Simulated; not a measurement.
# Fe4Rh4Al4, PBE: a self-consistent calculation at fixed positions

Program: an electronic-structure code (development build), plane waves with its own PAW datasets. The cell is a known structure type with other elements put in, then strained and with its atoms displaced. It was generated, and needn't be a real material.

## Input

Lengths are in Å, energies in eV and positions fractional. Keys for the starting density, mixing and convergence are left out.

```yaml
crystal:
  lattice:
    - [6.373094, 0.010447, -0.035726]
    - [0.006375, 3.899536, 0.026086]
    - [-0.041708, 0.049903, 7.412176]
  atoms:
    - { symbol: Fe, position: [0.039798, 0.286686, 0.681867] }
    - { symbol: Fe, position: [0.493045, 0.76021, 0.180944] }
    - { symbol: Fe, position: [0.527315, 0.247172, 0.830268] }
    - { symbol: Fe, position: [0.959734, 0.743003, 0.310602] }
    - { symbol: Rh, position: [0.246837, 0.264319, 0.392176] }
    - { symbol: Rh, position: [0.23356, 0.760476, 0.871639] }
    - { symbol: Rh, position: [0.75499, 0.244207, 0.113685] }
    - { symbol: Rh, position: [0.736806, 0.711638, 0.621361] }
    - { symbol: Al, position: [0.161345, 0.228413, 0.02689] }
    - { symbol: Al, position: [0.359584, 0.780348, 0.553131] }
    - { symbol: Al, position: [0.655963, 0.232797, 0.41112] }
    - { symbol: Al, position: [0.851129, 0.719258, 0.896055] }
kpoints:
  mp_grid: { grid: [3, 5, 3], shift: [0.5, 0.5, 0.5] }
magnetization:
  spin_polarized: false
scf:
  occupations: { method: fermi_dirac }
  lower_state_search: "off"
hamiltonian:
  pseudopotentials: { kind: paw }
  xc: pbe
basis:
  ecutwfc: 420
```

## Result

- Free energy: -45680.5522 eV per cell, -3806.7127 eV per atom (its zero depends on the PAW datasets)
- Energy extrapolated to zero smearing: -45680.0998 eV per cell
- Valence electrons: 144
- k-points at the start of the run: 23
- Spin: not polarised

Electrons near each atom are the smooth valence density's integral over a sphere (radii in Å: Fe 1.40, Rh 1.40, Al 1.40). The spheres may overlap, only waves up to 11 Å⁻¹ are summed, and the values aren't ionic charges.

| Atom | Electrons |
|---|---|
| Fe 1 | 15.50 |
| Fe 2 | 15.33 |
| Fe 3 | 15.38 |
| Fe 4 | 15.29 |
| Rh 5 | 16.37 |
| Rh 6 | 16.58 |
| Rh 7 | 16.44 |
| Rh 8 | 16.53 |
| Al 9 | 2.53 |
| Al 10 | 2.52 |
| Al 11 | 2.45 |
| Al 12 | 2.70 |

Long-wave Fourier components of the smooth valence density, as its integral over the cell times exp(-iG·r), in electrons:

| h k l | d, Å | Re | Im |
|---|---|---|---|
| 0 0 1 | 7.411 | 0.86 | 1.86 |
| 1 0 0 | 6.373 | 0.23 | 1.96 |
| 1 0 -1 | 4.859 | -22.3 | 1.73 |
| 1 0 1 | 4.805 | -13.1 | 3.25 |
| 0 1 0 | 3.899 | -5.09 | -0.01 |
| 0 0 2 | 3.706 | -25.5 | 1.07 |
| 0 1 1 | 3.470 | 16.3 | -4.25 |
| 0 1 -1 | 3.432 | -5.69 | 3.24 |
| 1 1 0 | 3.331 | -7.13 | -1.98 |
| 1 -1 0 | 3.321 | -0.98 | -1.65 |
| 1 0 -2 | 3.219 | -39.0 | -2.12 |
| 1 0 2 | 3.188 | 34.7 | -0.93 |
| 2 0 0 | 3.186 | -1.90 | -6.74 |
| 1 -1 -1 | 3.050 | -35.9 | 0.67 |

This state isn't known to be the ground state.
